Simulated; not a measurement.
# Pt2SrSi2, a composed functional: a self-consistent calculation at fixed positions

Program: an electronic-structure code (development build), plane waves with its own PAW datasets. The cell is a known structure type with other elements put in, at an estimated volume. It was generated, and needn't be a real material.

## Input

Lengths are in Å, energies in eV and positions fractional. Keys for the starting density, mixing and convergence are left out.

```yaml
crystal:
  lattice:
    - [0.0, 4.29486, 0.0]
    - [4.29486, 0.0, 0.0]
    - [2.14743, 2.14743, -4.982824]
  atoms:
    - { symbol: Pt, position: [0.75, 0.25, 0.5] }
    - { symbol: Pt, position: [0.25, 0.75, 0.5] }
    - { symbol: Sr, position: [0.0, 0.0, 0.0] }
    - { symbol: Si, position: [0.363, 0.363, 0.274] }
    - { symbol: Si, position: [0.637, 0.637, 0.726] }
kpoints:
  mp_grid: { grid: [5, 5, 4], shift: [0.0, 0.0, 0.0] }
magnetization:
  spin_polarized: false
scf:
  occupations: { method: fermi_dirac }
  lower_state_search: "off"
hamiltonian:
  pseudopotentials: { kind: paw }
  xc: { exchange: r2scan, correlation: pbesol }
basis:
  ecutwfc: 500
```

## Result

- Free energy: -29949.3976 eV per cell, -5989.8795 eV per atom (its zero depends on the PAW datasets)
- Energy extrapolated to zero smearing: -29949.3595 eV per cell
- Valence electrons: 54
- k-points at the start of the run: 33
- Spin: not polarised

Electrons near each atom are the smooth valence density's integral over a sphere (radii in Å: Pt 1.40, Sr 1.40, Si 1.40). The spheres may overlap, only waves up to 11 Å⁻¹ are summed, and the values aren't ionic charges.

| Atom | Electrons |
|---|---|
| Pt 1 | 17.29 |
| Pt 2 | 17.29 |
| Sr 3 | 8.10 |
| Si 4 | 3.75 |
| Si 5 | 3.75 |

Long-wave Fourier components of the smooth valence density, as its integral over the cell times exp(-iG·r), in electrons:

| h k l | d, Å | Re | Im |
|---|---|---|---|
| 0 0 1 | 4.983 | -23.3 | 0.00 |
| 0 1 0 | 3.944 | 3.58 | 0.00 |
| 0 1 1 | 3.944 | 3.58 | 0.00 |
| 1 0 0 | 3.944 | 3.58 | 0.00 |
| 1 0 1 | 3.944 | 3.58 | 0.00 |
| 1 1 1 | 3.037 | -15.2 | 0.00 |
| 1 -1 0 | 3.037 | -15.2 | 0.00 |
| 0 1 2 | 2.628 | 4.99 | 0.00 |
| 0 1 -1 | 2.628 | 4.99 | 0.00 |
| 1 0 2 | 2.628 | 4.99 | 0.00 |
| 1 0 -1 | 2.628 | 4.99 | 0.00 |
| 1 1 0 | 2.593 | 22.3 | 0.00 |
| 1 1 2 | 2.593 | 22.3 | 0.00 |
| 1 -1 1 | 2.593 | 22.3 | 0.00 |

This state isn't known to be the ground state.
